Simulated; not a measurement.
# Os2B4CPd2Ge2, r2SCAN +U: a self-consistent calculation at fixed positions

Program: an electronic-structure code (development build), plane waves with its own PAW datasets. The cell is a stack of two films. It was generated, and needn't be a real material.

## Input

Lengths are in Å, energies in eV and positions fractional. Keys for the starting density, mixing and convergence are left out.

```yaml
crystal:
  lattice:
    - [3.393061, 0.014672, -0.007484]
    - [0.018594, 4.326225, 0.013302]
    - [-0.020286, 0.028453, 9.115375]
  atoms:
    - { symbol: Os, position: [0.041235, 0.320929, 0.163198], spin: 2.0 }
    - { symbol: Os, position: [0.54064, 0.813631, 0.049552], spin: -2.0 }
    - { symbol: B, position: [0.048426, 0.112149, 0.373652] }
    - { symbol: B, position: [0.023886, 0.498753, 0.36015] }
    - { symbol: B, position: [0.57414, 0.600291, 0.260032] }
    - { symbol: B, position: [0.560133, 0.000553, 0.257062] }
    - { symbol: C, position: [0.423341, 0.274276, 0.908686] }
    - { symbol: Pd, position: [0.940134, 0.282326, 0.642559], spin: 1.0 }
    - { symbol: Pd, position: [0.45575, 0.772479, 0.645842], spin: -1.0 }
    - { symbol: Ge, position: [0.395884, 0.278301, 0.509868] }
    - { symbol: Ge, position: [0.975803, 0.775783, 0.769625] }
kpoints:
  mp_grid: { grid: [5, 4, 2], shift: [0.5, 0.5, 0.5] }
magnetization:
  spin_polarized: true
scf:
  occupations: { method: fermi_dirac }
hamiltonian:
  pseudopotentials: { kind: paw }
  xc: r2scan
  hubbard:
    projectors: all-electron-ortho-atomic
    sites:
      - { species: Os, l: d, u_eff: 3.39 }
      - { species: Pd, l: d, u_eff: 0.89 }
basis:
  ecutwfc: 500
```

## Result

- Free energy: -46227.3473 eV per cell, -4202.4861 eV per atom (its zero depends on the PAW datasets)
- Energy extrapolated to zero smearing: -46227.2815 eV per cell
- Valence electrons: 112
- k-points at the start of the run: 20
- Spin: collinear
- Total spin moment of the cell: about -1.1 μB

Electrons near each atom are the smooth valence density's integral over a sphere (radii in Å: Os 1.40, B 1.15, C 1.06, Pd 1.40, Ge 1.40). The spheres may overlap, only waves up to 11 Å⁻¹ are summed, and the values aren't ionic charges. The spin moments are the program's own, from other spheres that don't overlap.

| Atom | Electrons | Spin moment, μB |
|---|---|---|
| Os 1 | 15.26 | -0.10 |
| Os 2 | 14.81 | -0.82 |
| B 3 | 3.32 | 0.00 |
| B 4 | 3.35 | 0.01 |
| B 5 | 3.23 | 0.01 |
| B 6 | 3.09 | 0.01 |
| C 7 | 3.15 | 0.24 |
| Pd 8 | 18.27 | 0.00 |
| Pd 9 | 18.30 | -0.01 |
| Ge 10 | 14.78 | 0.00 |
| Ge 11 | 14.24 | 0.01 |

Long-wave Fourier components of the smooth valence density, as its integral over the cell times exp(-iG·r), in electrons:

| h k l | d, Å | Re | Im |
|---|---|---|---|
| 0 0 1 | 9.115 | -11.5 | 16.0 |
| 0 0 2 | 4.558 | -5.90 | -37.8 |
| 0 1 0 | 4.326 | -2.13 | -2.75 |
| 0 1 1 | 3.918 | -9.89 | 19.0 |
| 0 1 -1 | 3.899 | 18.3 | 11.7 |
| 1 0 0 | 3.393 | -0.39 | -4.20 |
| 1 0 -1 | 3.184 | 3.55 | 3.04 |
| 1 0 1 | 3.175 | -0.44 | 9.12 |
| 0 1 2 | 3.147 | -1.41 | -8.31 |
| 0 1 -2 | 3.128 | 4.59 | -12.5 |
| 0 0 3 | 3.038 | 6.84 | -2.13 |
| 1 0 -2 | 2.727 | -24.9 | -6.93 |
| 1 0 2 | 2.716 | -23.6 | -4.20 |
| 1 1 0 | 2.681 | -12.7 | -16.1 |

This state isn't known to be the ground state.
